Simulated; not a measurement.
# Cu2As2O7, PBE: a self-consistent calculation at fixed positions

Program: an electronic-structure code (development build), plane waves with its own PAW datasets. The cell is a slab in vacuum. It was generated, and needn't be a real material.

## Input

Lengths are in Å, energies in eV and positions fractional. Keys for the starting density, mixing and convergence are left out.

```yaml
crystal:
  lattice:
    - [4.939125, 0.0, 0.0]
    - [1.273808, -5.397291, 0.0]
    - [0.0, 0.0, 20.3718941]
  atoms:
    - { symbol: Cu, position: [0.639135, 0.580409, 0.48626627] }
    - { symbol: Cu, position: [0.738308, 0.137502, 0.58459474] }
    - { symbol: As, position: [0.189612, 0.120479, 0.45837744] }
    - { symbol: As, position: [0.172551, 0.589748, 0.61324368] }
    - { symbol: O, position: [0.040013, 0.975711, 0.40247337] }
    - { symbol: O, position: [0.925281, 0.287968, 0.50845175] }
    - { symbol: O, position: [0.467497, 0.434451, 0.56420958] }
    - { symbol: O, position: [0.455161, 0.947776, 0.50856411] }
    - { symbol: O, position: [0.718215, 0.604455, 0.38675632] }
    - { symbol: O, position: [0.941061, 0.783293, 0.56735249] }
    - { symbol: O, position: [0.354316, 0.341391, 0.42091363] }
kpoints:
  mp_grid: { grid: [4, 4, 1], shift: [0.0, 0.0, 0.0] }
magnetization:
  spin_polarized: false
scf:
  occupations: { method: fermi_dirac }
hamiltonian:
  pseudopotentials: { kind: paw }
  xc: pbe
basis:
  ecutwfc: 420
```

## Result

- Free energy: -26919.4565 eV per cell, -2447.2233 eV per atom (its zero depends on the PAW datasets)
- Energy extrapolated to zero smearing: -26919.2240 eV per cell
- Valence electrons: 110
- k-points at the start of the run: 10
- Spin: not polarised

Electrons near each atom are the smooth valence density's integral over a sphere (radii in Å: Cu 1.40, As 1.40, O 0.95). The spheres may overlap, only waves up to 11 Å⁻¹ are summed, and the values aren't ionic charges.

| Atom | Electrons |
|---|---|
| Cu 1 | 18.48 |
| Cu 2 | 18.52 |
| As 3 | 16.15 |
| As 4 | 14.87 |
| O 5 | 5.58 |
| O 6 | 5.73 |
| O 7 | 5.67 |
| O 8 | 5.64 |
| O 9 | 5.15 |
| O 10 | 5.72 |
| O 11 | 5.47 |

Long-wave Fourier components of the smooth valence density, as its integral over the cell times exp(-iG·r), in electrons:

| h k l | d, Å | Re | Im |
|---|---|---|---|
| 0 0 1 | 20.372 | -98.0 | 8.79 |
| 0 0 2 | 10.186 | 67.2 | -13.4 |
| 0 0 3 | 6.791 | -29.8 | 11.8 |
| 0 1 0 | 5.397 | -7.21 | -7.53 |
| 0 1 1 | 5.217 | 5.54 | 5.05 |
| 0 1 -1 | 5.217 | 5.68 | 10.4 |
| 0 0 4 | 5.093 | -0.60 | -4.90 |
| 1 0 0 | 4.807 | -1.38 | 8.69 |
| 0 1 2 | 4.769 | -2.15 | -4.25 |
| 0 1 -2 | 4.769 | -2.11 | -11.2 |
| 1 0 1 | 4.679 | 0.02 | -6.72 |
| 1 0 -1 | 4.679 | 6.10 | -10.9 |
| 1 0 2 | 4.347 | 0.54 | 5.92 |
| 1 0 -2 | 4.347 | -14.9 | 11.6 |

This state isn't known to be the ground state.
